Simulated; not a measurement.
# Ni4LaZn, r2SCAN: a self-consistent calculation at fixed positions

Program: an electronic-structure code (development build), plane waves with its own PAW datasets. The cell is a known structure type with other elements put in, at an estimated volume. It was generated, and needn't be a real material.

## Input

Lengths are in Å, energies in eV and positions fractional. Keys for the starting density, mixing and convergence are left out.

```yaml
crystal:
  lattice:
    - [0.0, 3.606581, 3.606581]
    - [3.606581, 0.0, 3.606581]
    - [3.606581, 3.606581, 0.0]
  atoms:
    - { symbol: Ni, position: [0.625, 0.625, 0.625] }
    - { symbol: Ni, position: [0.125, 0.625, 0.625] }
    - { symbol: Ni, position: [0.625, 0.625, 0.125] }
    - { symbol: Ni, position: [0.625, 0.125, 0.625] }
    - { symbol: La, position: [0.0, 0.0, 0.0] }
    - { symbol: Zn, position: [0.25, 0.25, 0.25] }
kpoints:
  mp_grid: { grid: [4, 4, 4], shift: [0.0, 0.0, 0.0] }
magnetization:
  spin_polarized: false
scf:
  occupations: { method: fermi_dirac }
  lower_state_search: "off"
hamiltonian:
  pseudopotentials: { kind: paw }
  xc: r2scan
basis:
  ecutwfc: 500
```

## Result

- Free energy: -32972.6871 eV per cell, -5495.4478 eV per atom (its zero depends on the PAW datasets)
- Energy extrapolated to zero smearing: -32972.6274 eV per cell
- Valence electrons: 95
- k-points at the start of the run: 8
- Spin: not polarised

Electrons near each atom are the smooth valence density's integral over a sphere (radii in Å: Ni 1.38, La 1.40, Zn 1.40). The spheres may overlap, only waves up to 11 Å⁻¹ are summed, and the values aren't ionic charges.

| Atom | Electrons |
|---|---|
| Ni 1 | 17.63 |
| Ni 2 | 17.63 |
| Ni 3 | 17.63 |
| Ni 4 | 17.63 |
| La 5 | 8.35 |
| Zn 6 | 11.07 |

Long-wave Fourier components of the smooth valence density, as the integral over the cell of the density times exp(-iG·r), in electrons:

| h k l | d, Å | Re | Im |
|---|---|---|---|
| 0 1 0 | 4.165 | -15.6 | 12.1 |
| 1 0 0 | 4.165 | -15.6 | 12.1 |
| 0 0 1 | 4.165 | -15.6 | 12.1 |
| 1 1 1 | 4.165 | -15.6 | -12.1 |
| 1 1 0 | 3.607 | -3.99 | 0.00 |
| 0 1 1 | 3.607 | -3.99 | 0.00 |
| 1 0 1 | 3.607 | -3.99 | 0.00 |
| 1 -1 0 | 2.550 | 10.5 | 0.00 |
| 1 2 1 | 2.550 | 10.5 | 0.00 |
| 2 1 1 | 2.550 | 10.5 | 0.00 |
| 0 1 -1 | 2.550 | 10.5 | 0.00 |
| 1 0 -1 | 2.550 | 10.5 | 0.00 |
| 1 1 2 | 2.550 | 10.5 | 0.00 |
| 0 2 1 | 2.175 | 17.7 | 22.7 |

This state isn't known to be the ground state. Spin polarisation was switched off, and a magnetic state may lie much lower.
